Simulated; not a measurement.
# Zr2O6N2, a composed functional: a self-consistent calculation at fixed positions

Program: an electronic-structure code (development build), plane waves with its own PAW datasets. The cell is a known structure type with other elements put in, at an estimated volume. It was generated, and needn't be a real material.

## Input

Lengths are in Å, energies in eV and positions fractional. Keys for the starting density, mixing and convergence are left out.

```yaml
crystal:
  lattice:
    - [4.951116, 0.0, 0.0]
    - [0.0, 4.52651, 0.0]
    - [0.0, 0.0, 4.191892]
  atoms:
    - { symbol: Zr, position: [0.0, 0.5, 0.6] }
    - { symbol: Zr, position: [0.5, 0.0, 0.4] }
    - { symbol: O, position: [0.0, 0.0, 0.26] }
    - { symbol: O, position: [0.5, 0.5, 0.74] }
    - { symbol: O, position: [0.19, 0.0, 0.87] }
    - { symbol: O, position: [0.81, 0.0, 0.87] }
    - { symbol: O, position: [0.69, 0.5, 0.13] }
    - { symbol: O, position: [0.31, 0.5, 0.13] }
    - { symbol: "N", position: [0.0, 0.0, 0.0] }
    - { symbol: "N", position: [0.5, 0.5, 0.0] }
kpoints:
  mp_grid: { grid: [4, 4, 4], shift: [0.5, 0.5, 0.0] }
magnetization:
  spin_polarized: false
scf:
  occupations: { method: fermi_dirac }
  lower_state_search: "off"
hamiltonian:
  pseudopotentials: { kind: paw }
  xc:
    exchange: { pbe: { weight: 1.0, kappa: 0.88, mu: 0.1183 } }
    correlation: { pbe: { weight: 1.0, beta: 0.0701 } }
basis:
  ecutwfc: 420
```

## Result

- Free energy: -12318.3777 eV per cell, -1231.8378 eV per atom (its zero depends on the PAW datasets)
- Energy extrapolated to zero smearing: -12318.2846 eV per cell
- Valence electrons: 70
- k-points at the start of the run: 12
- Spin: not polarised

Electrons near each atom are the smooth valence density's integral over a sphere (radii in Å: Zr 1.40, O 0.95, N 1.02). The spheres may overlap, only waves up to 11 Å⁻¹ are summed, and the values aren't ionic charges.

| Atom | Electrons |
|---|---|
| Zr 1 | 10.01 |
| Zr 2 | 10.01 |
| O 3 | 6.51 |
| O 4 | 6.51 |
| O 5 | 6.53 |
| O 6 | 6.53 |
| O 7 | 6.53 |
| O 8 | 6.53 |
| N 9 | 9.15 |
| N 10 | 9.15 |

Long-wave Fourier components of the smooth valence density, as its integral over the cell times exp(-iG·r), in electrons:

| h k l | d, Å | Re | Im |
|---|---|---|---|
| 0 0 1 | 4.192 | 7.49 | 0.00 |
| 1 1 0 | 3.341 | 9.39 | 0.00 |
| 1 -1 0 | 3.341 | 9.39 | 0.00 |
| 1 0 1 | 3.199 | 0.00 | 3.27 |
| 1 0 -1 | 3.199 | 0.00 | -3.27 |
| 0 1 1 | 3.076 | 0.00 | -3.07 |
| 0 1 -1 | 3.076 | 0.00 | 3.07 |
| 1 1 1 | 2.613 | 16.9 | 0.00 |
| 1 1 -1 | 2.613 | 16.9 | 0.00 |
| 1 -1 1 | 2.613 | 16.9 | 0.00 |
| 1 -1 -1 | 2.613 | 16.9 | 0.00 |
| 2 0 0 | 2.476 | 10.4 | 0.00 |
| 0 2 0 | 2.263 | 33.2 | 0.00 |
| 2 0 1 | 2.132 | -8.65 | 0.00 |

This state isn't known to be the ground state.
